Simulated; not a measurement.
# O12B4Sc4Si, PBEsol: a self-consistent calculation at fixed positions

Program: an electronic-structure code (development build), plane waves with its own PAW datasets. The cell is a crystal's, with a point defect. It was generated, and needn't be a real material.

## Input

Lengths are in Å, energies in eV and positions fractional. Keys for the starting density, mixing and convergence are left out.

```yaml
crystal:
  lattice:
    - [5.030283, 2.835283, -5.408747]
    - [-2.510727, 4.269955, 0.013297]
    - [2.505952, 1.437013, 5.410609]
  atoms:
    - { symbol: O, position: [0.104559, 0.651623, 0.863669] }
    - { symbol: O, position: [0.609618, 0.156753, 0.358096] }
    - { symbol: O, position: [0.238448, 0.209005, 0.009275] }
    - { symbol: O, position: [0.755205, 0.723619, 0.499923] }
    - { symbol: O, position: [0.383451, 0.657814, 0.141401] }
    - { symbol: O, position: [0.902502, 0.14595, 0.647605] }
    - { symbol: O, position: [0.383551, 0.8668, 0.6349] }
    - { symbol: O, position: [0.888239, 0.348586, 0.144456] }
    - { symbol: O, position: [0.25203, 0.278991, 0.501692] }
    - { symbol: O, position: [0.754213, 0.795839, 0.004937] }
    - { symbol: O, position: [0.112934, 0.846624, 0.347568] }
    - { symbol: O, position: [0.616599, 0.353233, 0.85992] }
    - { symbol: B, position: [0.246088, 0.49281, 0.995747] }
    - { symbol: B, position: [0.753035, 0.995442, 0.508723] }
    - { symbol: B, position: [0.258469, 0.013885, 0.504804] }
    - { symbol: B, position: [0.746774, 0.492438, 0.990351] }
    - { symbol: Sc, position: [0.988021, 0.994285, 0.999585] }
    - { symbol: Sc, position: [0.501682, 0.496041, 0.503577] }
    - { symbol: Sc, position: [0.996056, 0.499386, 0.500995] }
    - { symbol: Sc, position: [0.49, 0.00487, 0.004509] }
    - { symbol: Si, position: [0.092535, 0.972295, 0.619901] }
kpoints:
  mp_grid: { grid: [3, 4, 3], shift: [0.5, 0.0, 0.0] }
magnetization:
  spin_polarized: false
scf:
  occupations: { method: fermi_dirac, width: 0.1026 }
  lower_state_search: "off"
hamiltonian:
  pseudopotentials: { kind: paw }
  xc: pbesol
basis:
  ecutwfc: 420
```

## Result

- Free energy: -16426.3530 eV per cell, -782.2073 eV per atom (its zero depends on the PAW datasets)
- Energy extrapolated to zero smearing: -16426.2552 eV per cell
- Valence electrons: 132
- k-points at the start of the run: 19
- Spin: not polarised

Electrons near each atom are the smooth valence density's integral over a sphere (radii in Å: O 0.95, B 1.15, Sc 1.40, Si 1.40). The spheres may overlap, only waves up to 11 Å⁻¹ are summed, and the values aren't ionic charges.

| Atom | Electrons |
|---|---|
| O 1 | 5.81 |
| O 2 | 5.74 |
| O 3 | 5.81 |
| O 4 | 5.86 |
| O 5 | 5.77 |
| O 6 | 5.91 |
| O 7 | 5.88 |
| O 8 | 5.77 |
| O 9 | 5.92 |
| O 10 | 5.74 |
| O 11 | 5.82 |
| O 12 | 5.89 |
| B 13 | 4.62 |
| B 14 | 4.67 |
| B 15 | 5.88 |
| B 16 | 4.83 |
| Sc 17 | 9.74 |
| Sc 18 | 9.47 |
| Sc 19 | 9.84 |
| Sc 20 | 9.46 |
| Si 21 | 5.00 |

Long-wave Fourier components of the smooth valence density, as its integral over the cell times exp(-iG·r), in electrons:

| h k l | d, Å | Re | Im |
|---|---|---|---|
| 1 0 0 | 7.640 | 4.10 | -1.78 |
| 0 0 1 | 5.923 | -1.72 | 1.34 |
| 1 0 -1 | 5.410 | -1.08 | -0.57 |
| 0 1 0 | 4.953 | 3.89 | -0.10 |
| 1 -1 0 | 4.188 | 0.19 | -3.48 |
| 1 0 1 | 4.185 | 0.07 | 2.87 |
| 1 1 0 | 4.125 | 2.48 | -0.73 |
| 2 0 0 | 3.820 | 10.8 | 0.55 |
| 0 1 -1 | 3.813 | 11.4 | -0.82 |
| 0 1 1 | 3.787 | 11.6 | 1.40 |
| 2 0 -1 | 3.674 | -2.04 | 0.07 |
| 1 -1 -1 | 3.663 | -2.54 | -0.06 |
| 1 1 -1 | 3.643 | -0.50 | 0.13 |
| 1 -1 1 | 3.219 | -0.12 | 3.21 |

This state isn't known to be the ground state.
